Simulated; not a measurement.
# Au2Hg2Se2, PBE: a self-consistent calculation at fixed positions

Program: an electronic-structure code (development build), plane waves with its own PAW datasets. The cell is a known structure type with other elements put in, then strained and with its atoms displaced. It was generated, and needn't be a real material.

## Input

Lengths are in Å, energies in eV and positions fractional. Keys for the starting density, mixing and convergence are left out.

```yaml
crystal:
  lattice:
    - [3.099757, 3.804561, 0.001125]
    - [3.092993, -3.799055, -0.000279]
    - [-0.000841, -0.001137, -6.153017]
  atoms:
    - { symbol: Au, position: [0.951197, 0.969601, 0.00964] }
    - { symbol: Au, position: [0.992297, 0.998885, 0.471082] }
    - { symbol: Hg, position: [0.376234, 0.650861, 0.783278] }
    - { symbol: Hg, position: [0.584979, 0.35197, 0.27943] }
    - { symbol: Se, position: [0.82241, 0.234795, 0.711696] }
    - { symbol: Se, position: [0.153203, 0.772216, 0.251231] }
kpoints:
  mp_grid: { grid: [4, 4, 3], shift: [0.5, 0.0, 0.0] }
magnetization:
  spin_polarized: false
scf:
  occupations: { method: fermi_dirac, width: 0.136 }
  lower_state_search: "off"
hamiltonian:
  pseudopotentials: { kind: paw }
  xc: pbe
basis:
  ecutwfc: 420
```

## Result

- Free energy: -64859.4886 eV per cell, -10809.9148 eV per atom (its zero depends on the PAW datasets)
- Energy extrapolated to zero smearing: -64859.3978 eV per cell
- Valence electrons: 110
- k-points at the start of the run: 24
- Spin: not polarised

Electrons near each atom are the smooth valence density's integral over a sphere (radii in Å: Au 1.40, Hg 1.40, Se 1.40). The spheres may overlap, only waves up to 11 Å⁻¹ are summed, and the values aren't ionic charges.

| Atom | Electrons |
|---|---|
| Au 1 | 18.20 |
| Au 2 | 18.64 |
| Hg 3 | 18.46 |
| Hg 4 | 18.48 |
| Se 5 | 15.46 |
| Se 6 | 16.22 |

Long-wave Fourier components of the smooth valence density, as its integral over the cell times exp(-iG·r), in electrons:

| h k l | d, Å | Re | Im |
|---|---|---|---|
| 0 0 1 | 6.153 | -2.85 | -4.51 |
| 1 0 0 | 4.806 | 18.1 | 3.33 |
| 0 1 0 | 4.798 | 14.5 | 3.14 |
| 1 -1 0 | 3.802 | 7.36 | 0.12 |
| 1 0 -1 | 3.788 | 1.45 | 0.33 |
| 1 0 1 | 3.787 | -4.67 | -5.44 |
| 0 1 1 | 3.783 | 0.54 | 6.32 |
| 0 1 -1 | 3.783 | -1.55 | 13.6 |
| 1 -1 -1 | 3.235 | 40.8 | 12.2 |
| 1 -1 1 | 3.234 | -37.2 | -2.77 |
| 1 1 0 | 3.096 | 67.2 | 10.3 |
| 0 0 2 | 3.076 | -21.4 | 7.64 |
| 1 1 -1 | 2.766 | -18.0 | 5.86 |
| 1 1 1 | 2.766 | 11.8 | 2.42 |

This state isn't known to be the ground state.
